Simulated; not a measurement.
# As4Pr2B4, PBE: a self-consistent calculation at fixed positions

Program: an electronic-structure code (development build), plane waves with its own PAW datasets. The cell is a known structure type with other elements put in, at an estimated volume. It was generated, and needn't be a real material.

## Input

Lengths are in Å, energies in eV and positions fractional. Keys for the starting density, mixing and convergence are left out.

```yaml
crystal:
  lattice:
    - [6.084909, 0.0, 0.0]
    - [0.0, 6.084909, 0.0]
    - [0.0, 0.0, 4.313656]
  atoms:
    - { symbol: As, position: [0.1601, 0.6601, 0.5] }
    - { symbol: As, position: [0.3399, 0.1601, 0.5] }
    - { symbol: As, position: [0.8399, 0.3399, 0.5] }
    - { symbol: As, position: [0.6601, 0.8399, 0.5] }
    - { symbol: Pr, position: [0.0, 0.0, 0.0] }
    - { symbol: Pr, position: [0.5, 0.5, 0.0] }
    - { symbol: B, position: [0.3618, 0.8618, 0.5] }
    - { symbol: B, position: [0.1382, 0.3618, 0.5] }
    - { symbol: B, position: [0.6382, 0.1382, 0.5] }
    - { symbol: B, position: [0.8618, 0.6382, 0.5] }
kpoints:
  mp_grid: { grid: [3, 3, 4], shift: [0.0, 0.0, 0.5] }
magnetization:
  spin_polarized: false
scf:
  occupations: { method: fermi_dirac }
  lower_state_search: "off"
hamiltonian:
  pseudopotentials: { kind: paw }
  xc: pbe
basis:
  ecutwfc: 420
```

## Result

- Free energy: -33908.9083 eV per cell, -3390.8908 eV per atom (its zero depends on the PAW datasets)
- Energy extrapolated to zero smearing: -33908.4676 eV per cell
- Valence electrons: 98
- k-points at the start of the run: 6
- Spin: not polarised

Electrons near each atom are the smooth valence density's integral over a sphere (radii in Å: As 1.40, Pr 1.40, B 1.15). The spheres may overlap, only waves up to 11 Å⁻¹ are summed, and the values aren't ionic charges.

| Atom | Electrons |
|---|---|
| As 1 | 15.33 |
| As 2 | 15.33 |
| As 3 | 15.33 |
| As 4 | 15.33 |
| Pr 5 | 10.49 |
| Pr 6 | 10.49 |
| B 7 | 3.86 |
| B 8 | 3.86 |
| B 9 | 3.86 |
| B 10 | 3.86 |

Long-wave Fourier components of the smooth valence density, as its integral over the cell times exp(-iG·r), in electrons:

| h k l | d, Å | Re | Im |
|---|---|---|---|
| 0 0 1 | 4.314 | -40.1 | 0.00 |
| 1 1 0 | 4.303 | -0.89 | 0.00 |
| 1 -1 0 | 4.303 | -0.89 | 0.00 |
| 1 1 1 | 3.046 | 25.6 | 0.00 |
| 1 1 -1 | 3.046 | 25.6 | 0.00 |
| 1 -1 1 | 3.046 | 25.6 | 0.00 |
| 1 -1 -1 | 3.046 | 25.6 | 0.00 |
| 0 2 0 | 3.042 | -6.87 | 0.00 |
| 2 0 0 | 3.042 | -6.87 | 0.00 |
| 1 2 0 | 2.721 | -24.9 | 0.00 |
| 1 -2 0 | 2.721 | 24.9 | 0.00 |
| 2 1 0 | 2.721 | 24.9 | 0.00 |
| 2 -1 0 | 2.721 | -24.9 | 0.00 |
| 0 2 1 | 2.486 | 24.0 | 0.00 |

This state isn't known to be the ground state.
